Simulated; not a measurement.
# O7As2Mg2, r2SCAN: a self-consistent calculation at fixed positions

Program: an electronic-structure code (development build), plane waves with its own PAW datasets. The cell is strained, with displaced atoms. It was generated, and needn't be a real material.

## Input

Lengths are in Å, energies in eV and positions fractional. Keys for the starting density, mixing and convergence are left out.

```yaml
crystal:
  lattice:
    - [3.351846, 4.307978, 0.084309]
    - [3.43881, -4.375284, 0.028351]
    - [1.098871, -0.042078, -4.605138]
  atoms:
    - { symbol: O, position: [0.395566, 0.059725, 0.312795] }
    - { symbol: O, position: [0.934127, 0.603495, 0.712724] }
    - { symbol: O, position: [0.615984, 0.944136, 0.703271] }
    - { symbol: O, position: [0.071604, 0.398468, 0.291425] }
    - { symbol: As, position: [0.22753, 0.222411, 0.103132] }
    - { symbol: As, position: [0.764681, 0.756045, 0.886798] }
    - { symbol: O, position: [0.395026, 0.415383, 0.765747] }
    - { symbol: O, position: [0.584936, 0.583419, 0.226722] }
    - { symbol: O, position: [0.997813, 0.005241, 0.010222] }
    - { symbol: Mg, position: [0.304172, 0.687401, 0.503938] }
    - { symbol: Mg, position: [0.697048, 0.296094, 0.488987] }
kpoints:
  mp_grid: { grid: [4, 4, 4], shift: [0.0, 0.5, 0.5] }
magnetization:
  spin_polarized: false
scf:
  occupations: { method: gaussian, width: 0.0679 }
  lower_state_search: "off"
hamiltonian:
  pseudopotentials: { kind: paw }
  xc: r2scan
basis:
  ecutwfc: 500
```

## Result

- Free energy: -17565.4540 eV per cell, -1596.8595 eV per atom (its zero depends on the PAW datasets)
- Energy extrapolated to zero smearing: -17565.4540 eV per cell
- Valence electrons: 92
- k-points at the start of the run: 32
- Spin: not polarised

Electrons near each atom are the smooth valence density's integral over a sphere (radii in Å: O 0.95, As 1.40, Mg 1.40). The spheres may overlap, only waves up to 11 Å⁻¹ are summed, and the values aren't ionic charges.

| Atom | Electrons |
|---|---|
| O 1 | 5.79 |
| O 2 | 5.87 |
| O 3 | 5.83 |
| O 4 | 5.81 |
| As 5 | 16.23 |
| As 6 | 16.20 |
| O 7 | 5.76 |
| O 8 | 5.76 |
| O 9 | 5.90 |
| Mg 10 | 9.38 |
| Mg 11 | 9.30 |

Long-wave Fourier components of the smooth valence density, as the integral over the cell of the density times exp(-iG·r), in electrons:

| h k l | d, Å | Re | Im |
|---|---|---|---|
| 0 1 0 | 5.312 | -5.66 | -0.44 |
| 1 0 0 | 5.228 | -4.82 | -0.32 |
| 0 0 1 | 4.622 | 2.62 | 0.07 |
| 1 -1 0 | 4.341 | 16.4 | 0.81 |
| 0 1 1 | 3.849 | -9.01 | -0.74 |
| 1 0 1 | 3.780 | -6.12 | 0.09 |
| 1 1 0 | 3.315 | -15.0 | -0.30 |
| 1 0 -1 | 3.214 | 26.9 | 0.02 |
| 0 1 -1 | 3.211 | 26.3 | 1.01 |
| 1 -1 -1 | 3.186 | 35.8 | -1.27 |
| 1 -1 1 | 3.143 | 34.5 | -0.32 |
| 1 1 1 | 3.020 | -34.2 | -4.26 |
| 1 -2 0 | 2.668 | 7.26 | -1.46 |
| 0 2 0 | 2.656 | -11.1 | -3.89 |

This state isn't known to be the ground state.
